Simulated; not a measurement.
# O12Ag2Au2, PBE: a self-consistent calculation at fixed positions

Program: an electronic-structure code (development build), plane waves with its own PAW datasets. The cell is a slab in vacuum. It was generated, and needn't be a real material.

## Input

Lengths are in Å, energies in eV and positions fractional. Keys for the starting density, mixing and convergence are left out.

```yaml
crystal:
  lattice:
    - [4.817737, 0.0, 0.0]
    - [2.166553, 9.293983, 0.0]
    - [0.0, 0.0, 19.77732375]
  atoms:
    - { symbol: O, position: [0.863517, 0.118233, 0.43463352] }
    - { symbol: O, position: [0.822971, 0.837352, 0.49657051] }
    - { symbol: O, position: [0.063576, 0.324286, 0.58381789] }
    - { symbol: O, position: [0.162543, 0.575302, 0.57205164] }
    - { symbol: Ag, position: [0.355025, 0.459388, 0.4626037] }
    - { symbol: O, position: [0.614118, 0.341386, 0.52363455] }
    - { symbol: O, position: [0.093245, 0.630305, 0.41618212] }
    - { symbol: Ag, position: [0.625498, 0.951672, 0.57161037] }
    - { symbol: O, position: [0.077514, 0.348499, 0.45754553] }
    - { symbol: O, position: [0.591579, 0.601845, 0.49264214] }
    - { symbol: O, position: [0.884726, 0.087312, 0.57229013] }
    - { symbol: O, position: [0.369148, 0.807749, 0.57837301] }
    - { symbol: O, position: [0.350149, 0.091904, 0.50240681] }
    - { symbol: O, position: [0.354668, 0.828993, 0.43922145] }
    - { symbol: Au, position: [0.008166, 0.199309, 0.51266597] }
    - { symbol: Au, position: [0.73247, 0.736737, 0.42744039] }
kpoints:
  mp_grid: { grid: [4, 2, 1], shift: [0.5, 0.0, 0.0] }
magnetization:
  spin_polarized: false
scf:
  occupations: { method: fermi_dirac }
hamiltonian:
  pseudopotentials: { kind: paw }
  xc: pbe
basis:
  ecutwfc: 420
```

## Result

- Free energy: -48239.1255 eV per cell, -3014.9453 eV per atom (its zero depends on the PAW datasets)
- Energy extrapolated to zero smearing: -48238.7091 eV per cell
- Valence electrons: 148
- k-points at the start of the run: 4
- Spin: not polarised

Electrons near each atom are the smooth valence density's integral over a sphere (radii in Å: O 0.95, Ag 1.40, Au 1.40). The spheres may overlap, only waves up to 11 Å⁻¹ are summed, and the values aren't ionic charges.

| Atom | Electrons |
|---|---|
| O 1 | 5.38 |
| O 2 | 5.64 |
| O 3 | 5.37 |
| O 4 | 5.09 |
| Ag 5 | 18.55 |
| O 6 | 5.49 |
| O 7 | 5.62 |
| Ag 8 | 18.24 |
| O 9 | 5.65 |
| O 10 | 5.38 |
| O 11 | 5.69 |
| O 12 | 5.23 |
| O 13 | 5.66 |
| O 14 | 5.43 |
| Au 15 | 19.47 |
| Au 16 | 18.79 |

Long-wave Fourier components of the smooth valence density, as its integral over the cell times exp(-iG·r), in electrons:

| h k l | d, Å | Re | Im |
|---|---|---|---|
| 0 0 1 | 19.777 | -137 | -0.45 |
| 0 0 2 | 9.889 | 109 | 1.42 |
| 0 1 0 | 9.294 | 2.79 | 2.53 |
| 0 1 1 | 8.412 | 6.07 | 11.6 |
| 0 1 -1 | 8.412 | -10.0 | -11.8 |
| 0 1 2 | 6.772 | -14.1 | -27.2 |
| 0 1 -2 | 6.772 | 13.6 | 14.7 |
| 0 0 3 | 6.592 | -69.1 | -3.20 |
| 0 1 3 | 5.377 | 19.4 | 40.6 |
| 0 1 -3 | 5.377 | -13.0 | -11.8 |
| 0 0 4 | 4.944 | 29.1 | 5.72 |
| 1 0 0 | 4.692 | 0.94 | 7.08 |
| 0 2 0 | 4.647 | -7.39 | 2.39 |
| 1 1 0 | 4.633 | -14.1 | 0.03 |

This state isn't known to be the ground state.
